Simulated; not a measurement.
# Bi2Nb2O8, r2SCAN: a self-consistent calculation at fixed positions

Program: an electronic-structure code (development build), plane waves with its own PAW datasets. The cell is a known structure type with other elements put in, at an estimated volume. It was generated, and needn't be a real material. It carries a charge of -2 e.

## Input

Lengths are in Å, energies in eV and positions fractional. Keys for the starting density, mixing and convergence are left out.

```yaml
crystal:
  lattice:
    - [3.903659, 0.0, 0.0]
    - [1.95183, -7.491112, 0.0]
    - [0.0, 0.0, -5.604831]
  atoms:
    - { symbol: Bi, position: [0.3183, 0.3634, 0.75] }
    - { symbol: Bi, position: [0.6817, 0.6366, 0.25] }
    - { symbol: Nb, position: [0.0819, 0.8362, 0.75] }
    - { symbol: Nb, position: [0.9181, 0.1638, 0.25] }
    - { symbol: O, position: [0.0, 0.0, 0.0] }
    - { symbol: O, position: [0.0, 0.0, 0.5] }
    - { symbol: O, position: [0.6105, 0.779, 0.75] }
    - { symbol: O, position: [0.3895, 0.221, 0.25] }
    - { symbol: O, position: [0.1763, 0.6474, 0.513] }
    - { symbol: O, position: [0.8237, 0.3526, 0.013] }
    - { symbol: O, position: [0.8237, 0.3526, 0.487] }
    - { symbol: O, position: [0.1763, 0.6474, 0.987] }
kpoints:
  mp_grid: { grid: [5, 3, 3], shift: [0.0, 0.5, 0.0] }
magnetization:
  spin_polarized: false
scf:
  occupations: { method: fermi_dirac, width: 0.1117 }
  lower_state_search: "off"
hamiltonian:
  pseudopotentials: { kind: paw }
  xc: r2scan
total_charge: -2
basis:
  ecutwfc: 500
```

## Result

- Free energy: -38478.6163 eV per cell, -3206.5514 eV per atom (its zero depends on the PAW datasets)
- Energy extrapolated to zero smearing: -38478.5164 eV per cell
- Valence electrons: 106
- k-points at the start of the run: 16
- Spin: not polarised

Electrons near each atom are the smooth valence density's integral over a sphere (radii in Å: Bi 1.40, Nb 1.40, O 0.95). The spheres may overlap, only waves up to 11 Å⁻¹ are summed, and the values aren't ionic charges.

| Atom | Electrons |
|---|---|
| Bi 1 | 12.67 |
| Bi 2 | 12.67 |
| Nb 3 | 12.68 |
| Nb 4 | 12.68 |
| O 5 | 5.95 |
| O 6 | 5.95 |
| O 7 | 5.82 |
| O 8 | 5.82 |
| O 9 | 5.79 |
| O 10 | 5.79 |
| O 11 | 5.79 |
| O 12 | 5.79 |

Long-wave Fourier components of the smooth valence density, as the integral over the cell of the density times exp(-iG·r), in electrons:

| h k l | d, Å | Re | Im |
|---|---|---|---|
| 0 1 0 | 7.491 | -5.74 | 0.00 |
| 0 1 1 | 4.488 | -11.5 | 0.00 |
| 0 1 -1 | 4.488 | 11.5 | 0.00 |
| 1 1 0 | 3.777 | 17.7 | 0.00 |
| 1 0 0 | 3.777 | 17.7 | 0.00 |
| 0 2 0 | 3.746 | -15.5 | 0.00 |
| 1 0 1 | 3.132 | 17.2 | 0.00 |
| 1 0 -1 | 3.132 | -17.2 | 0.00 |
| 1 1 1 | 3.132 | -17.2 | 0.00 |
| 1 1 -1 | 3.132 | 17.2 | 0.00 |
| 0 2 1 | 3.114 | -30.1 | 0.00 |
| 0 2 -1 | 3.114 | 30.1 | 0.00 |
| 1 2 0 | 3.076 | 11.4 | 0.00 |
| 1 -1 0 | 3.076 | 11.4 | 0.00 |

This state isn't known to be the ground state.
